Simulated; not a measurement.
# Pb4Te2O10, LDA: a self-consistent calculation at fixed positions

Program: an electronic-structure code (development build), plane waves with its own PAW datasets. The cell is a slab in vacuum. It was generated, and needn't be a real material.

## Input

Lengths are in Å, energies in eV and positions fractional. Keys for the starting density, mixing and convergence are left out.

```yaml
crystal:
  lattice:
    - [5.549347, 0.0, 0.0]
    - [-2.703902, 6.443358, 0.0]
    - [0.0, 0.0, 22.46555093]
  atoms:
    - { symbol: Pb, position: [0.567384, 0.07324, 0.62164293] }
    - { symbol: Pb, position: [0.404465, 0.75386, 0.48710167] }
    - { symbol: Pb, position: [0.897876, 0.718655, 0.61877131] }
    - { symbol: Pb, position: [0.744128, 0.391931, 0.48123828] }
    - { symbol: Te, position: [0.222916, 0.385228, 0.61662421] }
    - { symbol: Te, position: [0.085782, 0.067132, 0.48044009] }
    - { symbol: O, position: [0.715232, 0.484531, 0.38201329] }
    - { symbol: O, position: [0.037063, 0.807733, 0.51599381] }
    - { symbol: O, position: [0.49744, 0.634728, 0.58594116] }
    - { symbol: O, position: [0.067426, 0.306563, 0.44413467] }
    - { symbol: O, position: [0.292038, 0.244714, 0.54856434] }
    - { symbol: O, position: [0.890334, 0.920108, 0.41093546] }
    - { symbol: O, position: [0.759545, 0.033564, 0.51907642] }
    - { symbol: O, position: [0.219065, 0.71294, 0.37835707] }
    - { symbol: O, position: [0.387024, 0.098981, 0.44581687] }
    - { symbol: O, position: [0.968321, 0.427549, 0.58433906] }
kpoints:
  mp_grid: { grid: [4, 3, 1], shift: [0.5, 0.0, 0.0] }
magnetization:
  spin_polarized: false
scf:
  occupations: { method: fermi_dirac, width: 0.0915 }
  lower_state_search: "off"
hamiltonian:
  pseudopotentials: { kind: paw }
  xc: lda
efield:
  axis: 3
  dipole_correction: true
  amplitude: -0.061
basis:
  ecutwfc: 420
```

## Result

- Free energy: -65591.7210 eV per cell, -4099.4826 eV per atom (its zero depends on the PAW datasets)
- Energy extrapolated to zero smearing: -65591.4777 eV per cell
- Valence electrons: 148
- k-points at the start of the run: 6
- Spin: not polarised

Electrons near each atom are the smooth valence density's integral over a sphere (radii in Å: Pb 1.40, Te 1.40, O 0.95). The spheres may overlap, only waves up to 11 Å⁻¹ are summed, and the values aren't ionic charges.

| Atom | Electrons |
|---|---|
| Pb 1 | 11.85 |
| Pb 2 | 11.90 |
| Pb 3 | 11.97 |
| Pb 4 | 11.95 |
| Te 5 | 15.08 |
| Te 6 | 15.61 |
| O 7 | 5.13 |
| O 8 | 5.69 |
| O 9 | 5.67 |
| O 10 | 5.61 |
| O 11 | 5.73 |
| O 12 | 5.41 |
| O 13 | 5.67 |
| O 14 | 5.07 |
| O 15 | 5.73 |
| O 16 | 5.84 |

Long-wave Fourier components of the smooth valence density, as the integral over the cell of the density times exp(-iG·r), in electrons:

| h k l | d, Å | Re | Im |
|---|---|---|---|
| 0 0 1 | 22.466 | -128 | 18.4 |
| 0 0 2 | 11.233 | 78.0 | -24.2 |
| 0 0 3 | 7.489 | -24.3 | 13.6 |
| 0 1 0 | 6.443 | 1.21 | -4.79 |
| 0 1 1 | 6.194 | -0.01 | 1.29 |
| 0 1 -1 | 6.194 | -7.10 | 9.23 |
| 0 0 4 | 5.616 | -9.42 | 6.70 |
| 0 1 2 | 5.589 | 5.17 | 1.69 |
| 0 1 -2 | 5.589 | 13.5 | -14.0 |
| 1 0 0 | 5.117 | 11.6 | -5.77 |
| 1 -1 0 | 5.076 | 3.47 | -0.71 |
| 1 0 1 | 4.989 | -9.50 | 3.06 |
| 1 0 -1 | 4.989 | -11.9 | 7.98 |
| 1 -1 1 | 4.952 | -10.0 | 1.62 |

This state isn't known to be the ground state.
